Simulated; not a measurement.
# F8Sc2Li2, r2SCAN: a self-consistent calculation at fixed positions

Program: an electronic-structure code (development build), plane waves with its own PAW datasets. The cell is a slab in vacuum. It was generated, and needn't be a real material.

## Input

Lengths are in Å, energies in eV and positions fractional. Keys for the starting density, mixing and convergence are left out.

```yaml
crystal:
  lattice:
    - [4.858386, 0.0, 0.0]
    - [-2.278455, 8.885365, 0.0]
    - [0.0, 0.0, 19.26855925]
  atoms:
    - { symbol: F, position: [0.463134, 0.332361, 0.55886686] }
    - { symbol: F, position: [0.406136, 0.472959, 0.44448353] }
    - { symbol: F, position: [0.725193, 0.03684, 0.46695007] }
    - { symbol: F, position: [0.168894, 0.66588, 0.50405743] }
    - { symbol: F, position: [0.86797, 0.314021, 0.49652015] }
    - { symbol: F, position: [0.689799, 0.718992, 0.46944405] }
    - { symbol: F, position: [0.369099, 0.15951, 0.44814669] }
    - { symbol: F, position: [0.170483, 0.990244, 0.55139302] }
    - { symbol: Sc, position: [0.562934, 0.131794, 0.54444069] }
    - { symbol: Sc, position: [0.766353, 0.521221, 0.50802081] }
    - { symbol: Li, position: [0.944729, 0.901131, 0.47543744] }
    - { symbol: Li, position: [0.148009, 0.285858, 0.44113314] }
kpoints:
  mp_grid: { grid: [4, 2, 1], shift: [0.0, 0.0, 0.0] }
magnetization:
  spin_polarized: false
scf:
  occupations: { method: fermi_dirac }
  lower_state_search: "off"
hamiltonian:
  pseudopotentials: { kind: paw }
  xc: r2scan
efield:
  axis: 3
  dipole_correction: true
  amplitude: -0.118
basis:
  ecutwfc: 500
```

## Result

- Free energy: -11185.5968 eV per cell, -932.1331 eV per atom (its zero depends on the PAW datasets)
- Energy extrapolated to zero smearing: -11185.5968 eV per cell
- Valence electrons: 84
- k-points at the start of the run: 6
- Spin: not polarised

Electrons near each atom are the smooth valence density's integral over a sphere (radii in Å: F 0.96, Sc 1.40, Li 1.40). The spheres may overlap, only waves up to 11 Å⁻¹ are summed, and the values aren't ionic charges.

| Atom | Electrons |
|---|---|
| F 1 | 6.75 |
| F 2 | 6.72 |
| F 3 | 6.74 |
| F 4 | 6.67 |
| F 5 | 6.78 |
| F 6 | 6.72 |
| F 7 | 6.73 |
| F 8 | 6.73 |
| Sc 9 | 9.77 |
| Sc 10 | 9.55 |
| Li 11 | 3.67 |
| Li 12 | 4.02 |

Long-wave Fourier components of the smooth valence density, as its integral over the cell times exp(-iG·r), in electrons:

| h k l | d, Å | Re | Im |
|---|---|---|---|
| 0 0 1 | 19.269 | -80.7 | -0.85 |
| 0 0 2 | 9.634 | 71.4 | 1.76 |
| 0 1 0 | 8.885 | -1.97 | -14.5 |
| 0 1 1 | 8.069 | 3.80 | 15.4 |
| 0 1 -1 | 8.069 | 0.54 | 11.2 |
| 0 1 2 | 6.532 | -5.80 | -13.7 |
| 0 1 -2 | 6.532 | 0.26 | -6.18 |
| 0 0 3 | 6.423 | -57.5 | -2.74 |
| 0 1 3 | 5.205 | 7.75 | 9.77 |
| 0 1 -3 | 5.205 | -0.34 | 0.39 |
| 0 0 4 | 4.817 | 41.4 | 3.75 |
| 1 0 0 | 4.706 | -12.3 | 5.74 |
| 1 -1 0 | 4.666 | 2.73 | -15.2 |
| 1 0 1 | 4.572 | 11.8 | -6.28 |

This state isn't known to be the ground state.
